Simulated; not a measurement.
# Fe2CrGe, PBE: a self-consistent calculation at fixed positions

Program: an electronic-structure code (development build), plane waves with its own PAW datasets. The cell is a known structure type with other elements put in, then strained and with its atoms displaced. It was generated, and needn't be a real material.

## Input

Lengths are in Å, energies in eV and positions fractional. Keys for the starting density, mixing and convergence are left out.

```yaml
crystal:
  lattice:
    - [0.005015, 2.885848, 2.892665]
    - [2.890399, -0.003697, 2.901378]
    - [2.873075, 2.877237, 0.013626]
  atoms:
    - { symbol: Fe, position: [0.256811, 0.232769, 0.261738] }
    - { symbol: Fe, position: [0.74498, 0.770383, 0.772378] }
    - { symbol: Cr, position: [0.016506, 0.002873, 0.953059] }
    - { symbol: Ge, position: [0.476098, 0.573584, 0.45701] }
kpoints:
  mp_grid: { grid: [5, 5, 5], shift: [0.0, 0.5, 0.5] }
magnetization:
  spin_polarized: false
scf:
  occupations: { method: fermi_dirac }
  lower_state_search: "off"
hamiltonian:
  pseudopotentials: { kind: paw }
  xc: pbe
basis:
  ecutwfc: 420
```

## Result

- Free energy: -16632.9640 eV per cell, -4158.2410 eV per atom (its zero depends on the PAW datasets)
- Energy extrapolated to zero smearing: -16632.8341 eV per cell
- Valence electrons: 60
- k-points at the start of the run: 63
- Spin: not polarised

Electrons near each atom are the smooth valence density's integral over a sphere (radii in Å: Fe 1.40, Cr 1.40, Ge 1.40). The spheres may overlap, only waves up to 11 Å⁻¹ are summed, and the values aren't ionic charges.

| Atom | Electrons |
|---|---|
| Fe 1 | 16.22 |
| Fe 2 | 16.18 |
| Cr 3 | 13.78 |
| Ge 4 | 13.53 |

Long-wave Fourier components of the smooth valence density, as the integral over the cell of the density times exp(-iG·r), in electrons:

| h k l | d, Å | Re | Im |
|---|---|---|---|
| 0 1 0 | 3.342 | 3.78 | 4.38 |
| 1 1 1 | 3.336 | -3.13 | 2.52 |
| 1 0 0 | 3.329 | -1.06 | -2.57 |
| 0 0 1 | 3.315 | 0.55 | 0.10 |
| 1 1 0 | 2.890 | -4.32 | -3.72 |
| 1 0 1 | 2.883 | -4.71 | 8.22 |
| 0 1 1 | 2.879 | -3.98 | 3.32 |
| 1 2 1 | 2.048 | 29.6 | -4.74 |
| 2 1 1 | 2.043 | 31.0 | -0.92 |
| 1 -1 0 | 2.042 | 29.6 | 3.74 |
| 0 1 -1 | 2.039 | 28.8 | -5.33 |
| 1 1 2 | 2.033 | 29.5 | 0.83 |
| 1 0 -1 | 2.032 | 30.3 | -1.74 |
| 2 2 1 | 1.746 | 2.26 | 2.16 |

This state isn't known to be the ground state. Spin polarisation was switched off, and a magnetic state may lie much lower.
